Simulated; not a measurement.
# Ho10Si6, PBE: a self-consistent calculation at fixed positions

Program: an electronic-structure code (development build), plane waves with its own PAW datasets. The cell is a slab in vacuum. It was generated, and needn't be a real material.

## Input

Lengths are in Å, energies in eV and positions fractional. Keys for the starting density, mixing and convergence are left out.

```yaml
crystal:
  lattice:
    - [8.328085, 0.0, 0.0]
    - [-3.829198, 6.934372, 0.0]
    - [0.0, 0.0, 17.013458]
  atoms:
    - { symbol: Ho, position: [0.302437, 0.661604, 0.127491] }
    - { symbol: Ho, position: [0.620074, 0.336463, 0.302631] }
    - { symbol: Ho, position: [0.68455, 0.344544, 0.132448] }
    - { symbol: Ho, position: [0.306404, 0.698957, 0.309944] }
    - { symbol: Ho, position: [0.217318, 0.015358, 0.211481] }
    - { symbol: Ho, position: [0.240184, 0.231214, 0.043353] }
    - { symbol: Ho, position: [0.976964, 0.257586, 0.221051] }
    - { symbol: Ho, position: [0.747913, 0.980123, 0.052053] }
    - { symbol: Ho, position: [0.745964, 0.748305, 0.212159] }
    - { symbol: Ho, position: [0.997891, 0.760202, 0.041603] }
    - { symbol: Si, position: [0.562328, 0.010127, 0.219246] }
    - { symbol: Si, position: [0.608341, 0.592476, 0.044299] }
    - { symbol: Si, position: [0.002181, 0.614346, 0.216763] }
    - { symbol: Si, position: [0.398096, 0.999159, 0.035267] }
    - { symbol: Si, position: [0.374487, 0.412915, 0.213203] }
    - { symbol: Si, position: [0.002832, 0.401129, 0.060414] }
kpoints:
  mp_grid: { grid: [3, 3, 1], shift: [0.0, 0.0, 0.0] }
magnetization:
  spin_polarized: false
scf:
  occupations: { method: fermi_dirac }
  lower_state_search: "off"
hamiltonian:
  pseudopotentials: { kind: paw }
  xc: pbe
basis:
  ecutwfc: 420
```

## Result

- Free energy: -116985.2723 eV per cell, -7311.5795 eV per atom (its zero depends on the PAW datasets)
- Energy extrapolated to zero smearing: -116982.0719 eV per cell
- Valence electrons: 234
- k-points at the start of the run: 5
- Spin: not polarised

Electrons near each atom are the smooth valence density's integral over a sphere (radii in Å: Ho 1.40, Si 1.40). The spheres may overlap, only waves up to 11 Å⁻¹ are summed, and the values aren't ionic charges.

| Atom | Electrons |
|---|---|
| Ho 1 | 19.18 |
| Ho 2 | 19.06 |
| Ho 3 | 19.19 |
| Ho 4 | 19.02 |
| Ho 5 | 19.07 |
| Ho 6 | 19.02 |
| Ho 7 | 19.07 |
| Ho 8 | 19.02 |
| Ho 9 | 19.04 |
| Ho 10 | 19.03 |
| Si 11 | 3.39 |
| Si 12 | 3.26 |
| Si 13 | 3.51 |
| Si 14 | 3.18 |
| Si 15 | 3.40 |
| Si 16 | 3.39 |

Long-wave Fourier components of the smooth valence density, as its integral over the cell times exp(-iG·r), in electrons:

| h k l | d, Å | Re | Im |
|---|---|---|---|
| 0 0 1 | 17.014 | 101 | -161 |
| 0 0 2 | 8.507 | -37.2 | -81.1 |
| 1 0 0 | 7.290 | 3.89 | -3.04 |
| 1 -1 0 | 6.987 | -1.98 | -9.03 |
| 0 1 0 | 6.934 | -0.53 | 2.96 |
| 1 0 1 | 6.701 | 17.1 | 5.95 |
| 1 0 -1 | 6.701 | 19.3 | -2.52 |
| 1 -1 1 | 6.463 | 9.66 | 8.25 |
| 1 -1 -1 | 6.463 | 21.6 | -11.7 |
| 0 1 1 | 6.421 | 13.8 | 10.6 |
| 0 1 -1 | 6.421 | 13.9 | -6.08 |
| 0 0 3 | 5.671 | 5.57 | -3.14 |
| 1 0 2 | 5.536 | 18.2 | -17.0 |
| 1 0 -2 | 5.536 | 6.70 | 14.5 |

This state isn't known to be the ground state.
